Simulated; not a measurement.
# TbTe, PBE: a self-consistent calculation at fixed positions

Program: an electronic-structure code (development build), plane waves with its own PAW datasets. The cell is a crystal's, with a point defect. It was generated, and needn't be a real material.

## Input

Lengths are in Å, energies in eV and positions fractional. Keys for the starting density, mixing and convergence are left out.

```yaml
crystal:
  lattice:
    - [0.00333, 3.210923, 3.041816]
    - [3.096396, 0.048234, 2.996912]
    - [3.092398, 3.162022, 0.052231]
  atoms:
    - { symbol: Tb, position: [0.011478, 0.088936, 0.910564] }
    - { symbol: Te, position: [0.584196, 0.432492, 0.529912] }
kpoints:
  mp_grid: { grid: [5, 5, 5], shift: [0.0, 0.5, 0.5] }
magnetization:
  spin_polarized: false
scf:
  occupations: { method: fermi_dirac }
  lower_state_search: "off"
hamiltonian:
  pseudopotentials: { kind: paw }
  xc: pbe
basis:
  ecutwfc: 420
```

## Result

- Free energy: -16920.7005 eV per cell, -8460.3502 eV per atom (its zero depends on the PAW datasets)
- Energy extrapolated to zero smearing: -16920.2846 eV per cell
- Valence electrons: 35
- k-points at the start of the run: 63
- Spin: not polarised

Electrons near each atom are the smooth valence density's integral over a sphere (radii in Å: Tb 1.40, Te 1.40). The spheres may overlap, only waves up to 11 Å⁻¹ are summed, and the values aren't ionic charges.

| Atom | Electrons |
|---|---|
| Tb 1 | 17.07 |
| Te 2 | 14.41 |

Long-wave Fourier components of the smooth valence density, as its integral over the cell times exp(-iG·r), in electrons:

| h k l | d, Å | Re | Im |
|---|---|---|---|
| 1 1 1 | 3.597 | 2.73 | 2.25 |
| 1 0 0 | 3.591 | 3.76 | 4.57 |
| 0 1 0 | 3.522 | 1.27 | -11.4 |
| 0 0 1 | 3.516 | 0.48 | 8.99 |
| 1 0 1 | 3.161 | 18.1 | -0.76 |
| 0 1 1 | 3.093 | 21.4 | 2.31 |
| 1 1 0 | 2.992 | 18.8 | -7.86 |
| 1 -1 0 | 2.211 | 11.7 | -1.40 |
| 1 1 2 | 2.210 | 13.7 | 1.04 |
| 2 1 1 | 2.208 | 13.3 | -6.15 |
| 1 2 1 | 2.153 | 13.4 | -4.16 |
| 1 0 -1 | 2.148 | 13.1 | -7.24 |
| 0 1 -1 | 2.140 | 8.99 | -3.90 |
| 2 1 2 | 1.910 | 3.76 | 7.62 |

This state isn't known to be the ground state.
